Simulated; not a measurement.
# OH2, PBE: a self-consistent calculation at fixed positions

Program: an electronic-structure code (development build), plane waves with its own PAW datasets. The system is an isolated atom, molecule or cluster in a periodic box.

## Input

Lengths are in Å, energies in eV and positions fractional. Keys for the starting density, mixing and convergence are left out.

```yaml
crystal:
  lattice:
    - [11.001338, 0.0, 0.0]
    - [0.0, 11.649457, 0.0]
    - [0.0, 0.0, 10.463592]
  atoms:
    - { symbol: O, position: [0.465424521, 0.501737487, 0.489343654] }
    - { symbol: H, position: [0.534575479, 0.560469425, 0.510656346] }
    - { symbol: H, position: [0.494731465, 0.439530575, 0.507637546] }
kpoints:
  mp_grid: { grid: [1, 1, 1], shift: [0.0, 0.0, 0.0] }
magnetization:
  spin_polarized: false
scf:
  occupations: { method: fermi_dirac }
  lower_state_search: "off"
hamiltonian:
  pseudopotentials: { kind: paw }
  xc: pbe
basis:
  ecutwfc: 420
```

## Result

- Free energy: -598.2549 eV per cell, -199.4183 eV per atom (its zero depends on the PAW datasets)
- Energy extrapolated to zero smearing: -598.2549 eV per cell
- Valence electrons: 8
- k-points at the start of the run: 1
- Spin: not polarised

Electrons near each atom are the smooth valence density's integral over a sphere (radii in Å: O 0.95, H 0.66). The spheres may overlap, only waves up to 11 Å⁻¹ are summed, and the values aren't ionic charges.

| Atom | Electrons |
|---|---|
| O 1 | 6.04 |
| H 2 | 0.87 |
| H 3 | 1.55 |

Long-wave Fourier components of the smooth valence density, as its integral over the cell times exp(-iG·r), in electrons:

| h k l | d, Å | Re | Im |
|---|---|---|---|
| 0 1 0 | 11.649 | -7.72 | 0.08 |
| 1 0 0 | 11.001 | -7.60 | -1.27 |
| 0 0 1 | 10.464 | -7.71 | -0.35 |
| 1 1 0 | 7.998 | 7.30 | 1.17 |
| 1 -1 0 | 7.998 | 7.36 | 1.32 |
| 0 1 1 | 7.785 | 7.43 | 0.27 |
| 0 1 -1 | 7.785 | 7.44 | -0.43 |
| 1 0 1 | 7.582 | 7.24 | 1.56 |
| 1 0 -1 | 7.582 | 7.41 | 0.89 |
| 1 1 1 | 6.354 | -6.95 | -1.47 |
| 1 1 -1 | 6.354 | -7.12 | -0.80 |
| 1 -1 1 | 6.354 | -7.02 | -1.60 |
| 1 -1 -1 | 6.354 | -7.18 | -0.94 |
| 0 2 0 | 5.825 | 6.95 | -0.14 |

This state isn't known to be the ground state.
